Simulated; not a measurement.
# BaVO3, a composed functional: a self-consistent calculation at fixed positions

Program: an electronic-structure code (development build), plane waves with its own PAW datasets. The cell is a known structure type with other elements put in, at an estimated volume. It was generated, and needn't be a real material.

## Input

Lengths are in Å, energies in eV and positions fractional. Keys for the starting density, mixing and convergence are left out.

```yaml
crystal:
  lattice:
    - [3.9730676, 0.0, 0.0]
    - [0.0, 3.9730676, 0.0]
    - [0.0, 0.0, 3.9730676]
  atoms:
    - { symbol: Ba, position: [0.0, 0.0, 0.0] }
    - { symbol: V, position: [0.5, 0.5, 0.5], spin: 2.0 }
    - { symbol: O, position: [0.0, 0.5, 0.5] }
    - { symbol: O, position: [0.5, 0.0, 0.5] }
    - { symbol: O, position: [0.5, 0.5, 0.0] }
kpoints:
  mp_grid: { grid: [5, 5, 5], shift: [0, 0, 0] }
magnetization:
  spin_polarized: true
scf:
  occupations: { method: methfessel_paxton, width: 0.0195 }
hamiltonian:
  pseudopotentials: { kind: paw }
  xc:
    exchange: hjs_pbesol
    correlation: pbesol
    exx: { coeff: 0.245, omega: 0.171 }
basis:
  ecutwfc: 420
```

## Result

- Free energy: -10475.9932 eV per cell, -2095.1986 eV per atom (its zero depends on the PAW datasets)
- Energy extrapolated to zero smearing: -10475.9932 eV per cell
- Valence electrons: 41
- k-points at the start of the run: 10
- Spin: collinear
- Total spin moment of the cell: about 1.0 μB

Electrons near each atom are the smooth valence density's integral over a sphere (radii in Å: Ba 1.40, V 1.40, O 0.95). The spheres may overlap, only waves up to 11 Å⁻¹ are summed, and the values aren't ionic charges. The spin moments are the program's own, from other spheres that don't overlap.

| Atom | Electrons | Spin moment, μB |
|---|---|---|
| Ba 1 | 7.43 | 0.00 |
| V 2 | 12.81 | 0.83 |
| O 3 | 5.71 | -0.01 |
| O 4 | 5.71 | -0.01 |
| O 5 | 5.71 | -0.01 |

Long-wave Fourier components of the smooth valence density, as its integral over the cell times exp(-iG·r), in electrons:

| h k l | d, Å | Re | Im |
|---|---|---|---|
| 0 0 1 | 3.973 | -9.50 | 0.00 |
| 0 1 0 | 3.973 | -9.50 | 0.00 |
| 1 0 0 | 3.973 | -9.50 | 0.00 |
| 0 1 1 | 2.809 | 6.34 | 0.00 |
| 0 1 -1 | 2.809 | 6.44 | 0.00 |
| 1 0 1 | 2.809 | 6.44 | 0.00 |
| 1 0 -1 | 2.809 | 6.34 | 0.00 |
| 1 1 0 | 2.809 | 6.44 | 0.00 |
| 1 -1 0 | 2.809 | 6.34 | 0.00 |
| 1 1 1 | 2.294 | 6.02 | 0.00 |
| 1 1 -1 | 2.294 | 6.02 | 0.00 |
| 1 -1 1 | 2.294 | 6.02 | 0.00 |
| 1 -1 -1 | 2.294 | 6.11 | 0.00 |
| 0 0 2 | 1.986 | 15.4 | 0.00 |

This state isn't known to be the ground state.
